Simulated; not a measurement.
# Tl2Gd4, PBE: a self-consistent calculation at fixed positions

Program: an electronic-structure code (development build), plane waves with its own PAW datasets. The cell matches entry 1522647 of the Crystallography Open Database, at 1.034 times its volume per atom.

## Input

Lengths are in Å, energies in eV and positions fractional. Keys for the starting density, mixing and convergence are left out.

```yaml
crystal:
  lattice:
    - [5.45910805, 0.0, 0.0]
    - [-2.72955402, 4.72772508, 0.0]
    - [0.0, 0.0, 6.80998198]
  atoms:
    - { symbol: Tl, position: [0.3333, 0.6667, 0.25] }
    - { symbol: Tl, position: [0.6666, 0.3333, 0.75] }
    - { symbol: Gd, position: [0.3333, 0.6667, 0.75], spin: 7.0 }
    - { symbol: Gd, position: [0.6666, 0.3333, 0.25], spin: 7.0 }
    - { symbol: Gd, position: [0.0, 0.0, 0.0], spin: 7.0 }
    - { symbol: Gd, position: [0.0, 0.0, 0.5], spin: 7.0 }
kpoints:
  mp_grid: { grid: [4, 4, 3], shift: [0.0, 0.0, 0.0] }
magnetization:
  spin_polarized: true
scf:
  occupations: { method: fermi_dirac }
hamiltonian:
  pseudopotentials: { kind: paw }
  xc: pbe
basis:
  ecutwfc: 420
```

## Result

- Free energy: -60219.1652 eV per cell, -10036.5275 eV per atom (its zero depends on the PAW datasets)
- Energy extrapolated to zero smearing: -60219.0278 eV per cell
- Valence electrons: 98
- k-points at the start of the run: 14
- Spin: collinear
- Total spin moment of the cell: about 29.9 μB

Electrons near each atom are the smooth valence density's integral over a sphere (radii in Å: Tl 1.40, Gd 1.40). The spheres may overlap, only waves up to 11 Å⁻¹ are summed, and the values aren't ionic charges. The spin moments are the program's own, from other spheres that don't overlap.

| Atom | Electrons | Spin moment, μB |
|---|---|---|
| Tl 1 | 11.42 | -0.04 |
| Tl 2 | 11.42 | -0.04 |
| Gd 3 | 15.72 | 7.10 |
| Gd 4 | 15.72 | 7.10 |
| Gd 5 | 15.72 | 7.31 |
| Gd 6 | 15.72 | 7.31 |

Long-wave Fourier components of the smooth valence density, as its integral over the cell times exp(-iG·r), in electrons:

| h k l | d, Å | Re | Im |
|---|---|---|---|
| 1 0 0 | 4.728 | 3.99 | -0.01 |
| 1 -1 0 | 4.728 | 3.99 | -0.01 |
| 0 1 0 | 4.728 | 4.01 | 0.00 |
| 1 0 1 | 3.884 | 6.48 | 0.00 |
| 1 0 -1 | 3.884 | -6.48 | 0.00 |
| 1 -1 1 | 3.884 | -6.48 | 0.00 |
| 1 -1 -1 | 3.884 | 6.48 | 0.00 |
| 0 1 1 | 3.884 | -6.48 | 0.00 |
| 0 1 -1 | 3.884 | 6.48 | 0.00 |
| 0 0 2 | 3.405 | -15.8 | 0.00 |
| 1 0 2 | 2.763 | 35.1 | 0.01 |
| 1 0 -2 | 2.763 | 35.1 | 0.01 |
| 1 -1 2 | 2.763 | 35.1 | 0.01 |
| 1 -1 -2 | 2.763 | 35.1 | 0.01 |

This state isn't known to be the ground state.
